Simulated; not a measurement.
# Ca10Sn6, r2SCAN: a self-consistent calculation at fixed positions

Program: an electronic-structure code (development build), plane waves with its own PAW datasets. The cell is a known structure type with other elements put in, at an estimated volume. It was generated, and needn't be a real material.

## Input

Lengths are in Å, energies in eV and positions fractional. Keys for the starting density, mixing and convergence are left out.

```yaml
crystal:
  lattice:
    - [8.832337, 0.0, 0.0]
    - [-4.416168, 7.649029, 0.0]
    - [0.0, 0.0, 6.129269]
  atoms:
    - { symbol: Ca, position: [0.3333, 0.6667, 0.0] }
    - { symbol: Ca, position: [0.6666, 0.3333, 0.5] }
    - { symbol: Ca, position: [0.6667, 0.3333, 0.0] }
    - { symbol: Ca, position: [0.3334, 0.6667, 0.5] }
    - { symbol: Sn, position: [0.6, 0.0, 0.25] }
    - { symbol: Sn, position: [0.6, 0.6, 0.75] }
    - { symbol: Sn, position: [0.0, 0.6, 0.25] }
    - { symbol: Sn, position: [0.4, 0.0, 0.75] }
    - { symbol: Sn, position: [0.4, 0.4, 0.25] }
    - { symbol: Sn, position: [0.0, 0.4, 0.75] }
    - { symbol: Ca, position: [0.23, 0.0, 0.25] }
    - { symbol: Ca, position: [0.23, 0.23, 0.75] }
    - { symbol: Ca, position: [0.0, 0.23, 0.25] }
    - { symbol: Ca, position: [0.77, 0.0, 0.75] }
    - { symbol: Ca, position: [0.77, 0.77, 0.25] }
    - { symbol: Ca, position: [0.0, 0.77, 0.75] }
kpoints:
  mp_grid: { grid: [3, 3, 3], shift: [0.0, 0.0, 0.0] }
magnetization:
  spin_polarized: false
scf:
  occupations: { method: fermi_dirac }
  lower_state_search: "off"
hamiltonian:
  pseudopotentials: { kind: paw }
  xc: r2scan
basis:
  ecutwfc: 500
```

## Result

- Free energy: -54456.5960 eV per cell, -3403.5372 eV per atom (its zero depends on the PAW datasets)
- Energy extrapolated to zero smearing: -54456.4058 eV per cell
- Valence electrons: 184
- k-points at the start of the run: 10
- Spin: not polarised

Electrons near each atom are the smooth valence density's integral over a sphere (radii in Å: Ca 1.40, Sn 1.40). The spheres may overlap, only waves up to 11 Å⁻¹ are summed, and the values aren't ionic charges.

| Atom | Electrons |
|---|---|
| Ca 1 | 8.60 |
| Ca 2 | 8.60 |
| Ca 3 | 8.60 |
| Ca 4 | 8.60 |
| Sn 5 | 12.45 |
| Sn 6 | 12.45 |
| Sn 7 | 12.45 |
| Sn 8 | 12.45 |
| Sn 9 | 12.45 |
| Sn 10 | 12.45 |
| Ca 11 | 8.47 |
| Ca 12 | 8.47 |
| Ca 13 | 8.47 |
| Ca 14 | 8.47 |
| Ca 15 | 8.47 |
| Ca 16 | 8.47 |

Long-wave Fourier components of the smooth valence density, as its integral over the cell times exp(-iG·r), in electrons:

| h k l | d, Å | Re | Im |
|---|---|---|---|
| 0 1 0 | 7.649 | -11.4 | 0.00 |
| 1 0 0 | 7.649 | -11.4 | 0.00 |
| 1 -1 0 | 7.649 | -11.4 | 0.00 |
| 1 1 0 | 4.416 | -9.24 | 0.00 |
| 1 -2 0 | 4.416 | -9.24 | 0.00 |
| 2 -1 0 | 4.416 | -9.24 | 0.00 |
| 0 2 0 | 3.825 | 5.88 | 0.00 |
| 2 0 0 | 3.825 | 5.89 | 0.00 |
| 2 -2 0 | 3.825 | 5.89 | 0.00 |
| 1 1 1 | 3.583 | 18.1 | 0.00 |
| 1 1 -1 | 3.583 | -18.1 | 0.00 |
| 1 -2 1 | 3.583 | 18.1 | 0.00 |
| 1 -2 -1 | 3.583 | -18.1 | 0.00 |
| 2 -1 1 | 3.583 | -18.1 | 0.00 |

This state isn't known to be the ground state.
